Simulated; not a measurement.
# Ga12P4, PBE: a self-consistent calculation at fixed positions

Program: an electronic-structure code (development build), plane waves with its own PAW datasets. The cell is a known structure type with other elements put in, then strained and with its atoms displaced. It was generated, and needn't be a real material.

## Input

Lengths are in Å, energies in eV and positions fractional. Keys for the starting density, mixing and convergence are left out.

```yaml
crystal:
  lattice:
    - [6.410353, 0.057523, -0.012048]
    - [0.057523, 6.376072, -0.041332]
    - [-0.012664, -0.043445, 6.809766]
  atoms:
    - { symbol: Ga, position: [0.978861, 0.495741, 0.011178] }
    - { symbol: Ga, position: [0.029186, 0.53591, 0.549589] }
    - { symbol: Ga, position: [0.539954, 0.998783, 0.480973] }
    - { symbol: Ga, position: [0.525025, 0.023488, 0.973279] }
    - { symbol: P, position: [0.333313, 0.324308, 0.979362] }
    - { symbol: P, position: [0.13076, 0.871277, 0.474274] }
    - { symbol: P, position: [0.700409, 0.637477, 0.998164] }
    - { symbol: P, position: [0.827962, 0.173634, 0.541413] }
    - { symbol: Ga, position: [0.202265, 0.127251, 0.226037] }
    - { symbol: Ga, position: [0.354122, 0.687041, 0.74807] }
    - { symbol: Ga, position: [0.86252, 0.844367, 0.245959] }
    - { symbol: Ga, position: [0.67431, 0.32633, 0.712751] }
    - { symbol: Ga, position: [0.69477, 0.352905, 0.278989] }
    - { symbol: Ga, position: [0.844785, 0.817977, 0.801895] }
    - { symbol: Ga, position: [0.421049, 0.719694, 0.247604] }
    - { symbol: Ga, position: [0.131117, 0.162419, 0.712989] }
kpoints:
  mp_grid: { grid: [3, 3, 3], shift: [0.5, 0.0, 0.0] }
magnetization:
  spin_polarized: false
scf:
  occupations: { method: fermi_dirac }
  lower_state_search: "off"
hamiltonian:
  pseudopotentials: { kind: paw }
  xc: pbe
basis:
  ecutwfc: 420
```

## Result

- Free energy: -48407.0785 eV per cell, -3025.4424 eV per atom (its zero depends on the PAW datasets)
- Energy extrapolated to zero smearing: -48406.9605 eV per cell
- Valence electrons: 176
- k-points at the start of the run: 14
- Spin: not polarised

Electrons near each atom are the smooth valence density's integral over a sphere (radii in Å: Ga 1.40, P 1.39). The spheres may overlap, only waves up to 11 Å⁻¹ are summed, and the values aren't ionic charges.

| Atom | Electrons |
|---|---|
| Ga 1 | 12.48 |
| Ga 2 | 12.14 |
| Ga 3 | 12.23 |
| Ga 4 | 12.17 |
| P 5 | 4.70 |
| P 6 | 4.86 |
| P 7 | 5.46 |
| P 8 | 5.78 |
| Ga 9 | 12.08 |
| Ga 10 | 11.86 |
| Ga 11 | 12.16 |
| Ga 12 | 12.69 |
| Ga 13 | 12.03 |
| Ga 14 | 12.41 |
| Ga 15 | 11.99 |
| Ga 16 | 12.25 |

Long-wave Fourier components of the smooth valence density, as its integral over the cell times exp(-iG·r), in electrons:

| h k l | d, Å | Re | Im |
|---|---|---|---|
| 0 0 1 | 6.809 | -1.12 | 3.42 |
| 1 0 0 | 6.410 | 0.40 | 10.6 |
| 0 1 0 | 6.375 | 6.91 | 4.08 |
| 0 1 -1 | 4.684 | -7.85 | 10.6 |
| 1 0 -1 | 4.676 | -4.49 | -4.82 |
| 1 0 1 | 4.659 | -1.95 | 7.87 |
| 0 1 1 | 4.624 | -0.93 | -2.46 |
| 1 1 0 | 4.561 | -16.7 | -6.30 |
| 1 -1 0 | 4.480 | -17.8 | -4.66 |
| 1 1 -1 | 3.810 | -7.20 | -1.50 |
| 1 1 1 | 3.769 | -22.5 | 0.50 |
| 1 -1 1 | 3.754 | 4.80 | -7.06 |
| 1 -1 -1 | 3.731 | 16.7 | 2.92 |
| 0 0 2 | 3.405 | -27.6 | -4.58 |

This state isn't known to be the ground state.
